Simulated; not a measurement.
# Sc2Al2F2C2, PBE: a self-consistent calculation at fixed positions

Program: an electronic-structure code (development build), plane waves with its own PAW datasets. The cell is a known structure type with other elements put in, at an estimated volume. It was generated, and needn't be a real material.

## Input

Lengths are in Å, energies in eV and positions fractional. Keys for the starting density, mixing and convergence are left out.

```yaml
crystal:
  lattice:
    - [1.650508, 2.858757, 0.0]
    - [-1.650508, 2.858757, 0.0]
    - [0.0, -1.905838, 10.165282]
  atoms:
    - { symbol: Sc, position: [0.0, 0.0, 0.0] }
    - { symbol: Sc, position: [0.5, 0.5, 0.5] }
    - { symbol: Al, position: [0.73919, 0.73919, 0.21757] }
    - { symbol: Al, position: [0.26081, 0.26081, 0.78243] }
    - { symbol: F, position: [0.19972, 0.19972, 0.59916] }
    - { symbol: F, position: [0.80028, 0.80028, 0.40084] }
    - { symbol: C, position: [0.61816, 0.61816, 0.85448] }
    - { symbol: C, position: [0.38184, 0.38184, 0.14552] }
kpoints:
  mp_grid: { grid: [6, 6, 2], shift: [0.5, 0.5, 0.0] }
magnetization:
  spin_polarized: false
scf:
  occupations: { method: fermi_dirac }
  lower_state_search: "off"
hamiltonian:
  pseudopotentials: { kind: paw }
  xc: pbe
basis:
  ecutwfc: 420
```

## Result

- Free energy: -7468.9640 eV per cell, -933.6205 eV per atom (its zero depends on the PAW datasets)
- Energy extrapolated to zero smearing: -7468.9031 eV per cell
- Valence electrons: 50
- k-points at the start of the run: 24
- Spin: not polarised

Electrons near each atom are the smooth valence density's integral over a sphere (radii in Å: Sc 1.40, Al 1.40, F 0.96, C 1.06). The spheres may overlap, only waves up to 11 Å⁻¹ are summed, and the values aren't ionic charges.

| Atom | Electrons |
|---|---|
| Sc 1 | 9.81 |
| Sc 2 | 10.01 |
| Al 3 | 2.95 |
| Al 4 | 2.95 |
| F 5 | 6.82 |
| F 6 | 6.82 |
| C 7 | 3.88 |
| C 8 | 3.88 |

Long-wave Fourier components of the smooth valence density, as its integral over the cell times exp(-iG·r), in electrons:

| h k l | d, Å | Re | Im |
|---|---|---|---|
| 0 0 1 | 10.165 | -5.21 | 0.00 |
| 0 0 2 | 5.083 | 16.7 | 0.00 |
| 0 0 3 | 3.388 | -2.99 | 0.00 |
| 0 1 0 | 2.846 | -0.36 | 0.00 |
| 1 0 0 | 2.846 | -0.36 | 0.00 |
| 1 1 -1 | 2.846 | -0.36 | 0.00 |
| 0 1 -1 | 2.810 | 3.42 | 0.00 |
| 1 0 -1 | 2.810 | 3.42 | 0.00 |
| 1 1 0 | 2.810 | 3.41 | 0.00 |
| 0 1 1 | 2.677 | 10.8 | 0.00 |
| 1 0 1 | 2.677 | 10.8 | 0.00 |
| 1 1 -2 | 2.677 | 10.8 | 0.00 |
| 0 1 -2 | 2.588 | 13.1 | 0.00 |
| 1 0 -2 | 2.588 | 13.1 | 0.00 |

This state isn't known to be the ground state.
